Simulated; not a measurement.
# ThSe, r2SCAN: a self-consistent calculation at fixed positions

Program: an electronic-structure code (development build), plane waves with its own PAW datasets. The cell matches entry 9008746 of the Crystallography Open Database, at 0.980 times its volume per atom.

## Input

Lengths are in Å, energies in eV and positions fractional. Keys for the starting density, mixing and convergence are left out.

```yaml
crystal:
  lattice:
    - [0.0, 2.91744869, 2.91744869]
    - [2.91744869, 0.0, 2.91744869]
    - [2.91744869, 2.91744869, 0.0]
  atoms:
    - { symbol: Th, position: [0.0, 0.0, 0.0] }
    - { symbol: Se, position: [0.5, 0.5, 0.5] }
kpoints:
  mp_grid: { grid: [5, 5, 5], shift: [0.0, 0.0, 0.0] }
magnetization:
  spin_polarized: false
scf:
  occupations: { method: fermi_dirac }
  lower_state_search: "off"
hamiltonian:
  pseudopotentials: { kind: paw }
  xc: r2scan
basis:
  ecutwfc: 500
```

## Result

- Free energy: -18726.0524 eV per cell, -9363.0262 eV per atom (its zero depends on the PAW datasets)
- Energy extrapolated to zero smearing: -18726.0202 eV per cell
- Valence electrons: 28
- k-points at the start of the run: 10
- Spin: not polarised

Electrons near each atom are the smooth valence density's integral over a sphere (radii in Å: Th 1.40, Se 1.40). The spheres may overlap, only waves up to 11 Å⁻¹ are summed, and the values aren't ionic charges.

| Atom | Electrons |
|---|---|
| Th 1 | 8.66 |
| Se 2 | 15.44 |

Long-wave Fourier components of the smooth valence density, as its integral over the cell times exp(-iG·r), in electrons:

| h k l | d, Å | Re | Im |
|---|---|---|---|
| 0 0 1 | 3.369 | -6.98 | 0.00 |
| 0 1 0 | 3.369 | -6.98 | 0.00 |
| 1 0 0 | 3.369 | -6.98 | 0.00 |
| 1 1 1 | 3.369 | -6.98 | 0.00 |
| 0 1 1 | 2.917 | 14.3 | 0.00 |
| 1 0 1 | 2.917 | 14.3 | 0.00 |
| 1 1 0 | 2.917 | 14.3 | 0.00 |
| 0 1 -1 | 2.063 | 9.25 | 0.00 |
| 1 0 -1 | 2.063 | 9.25 | 0.00 |
| 1 1 2 | 2.063 | 9.25 | 0.00 |
| 1 2 1 | 2.063 | 9.25 | 0.00 |
| 1 -1 0 | 2.063 | 9.25 | 0.00 |
| 2 1 1 | 2.063 | 9.25 | 0.00 |
| 0 1 2 | 1.759 | -6.33 | 0.00 |

This state isn't known to be the ground state.
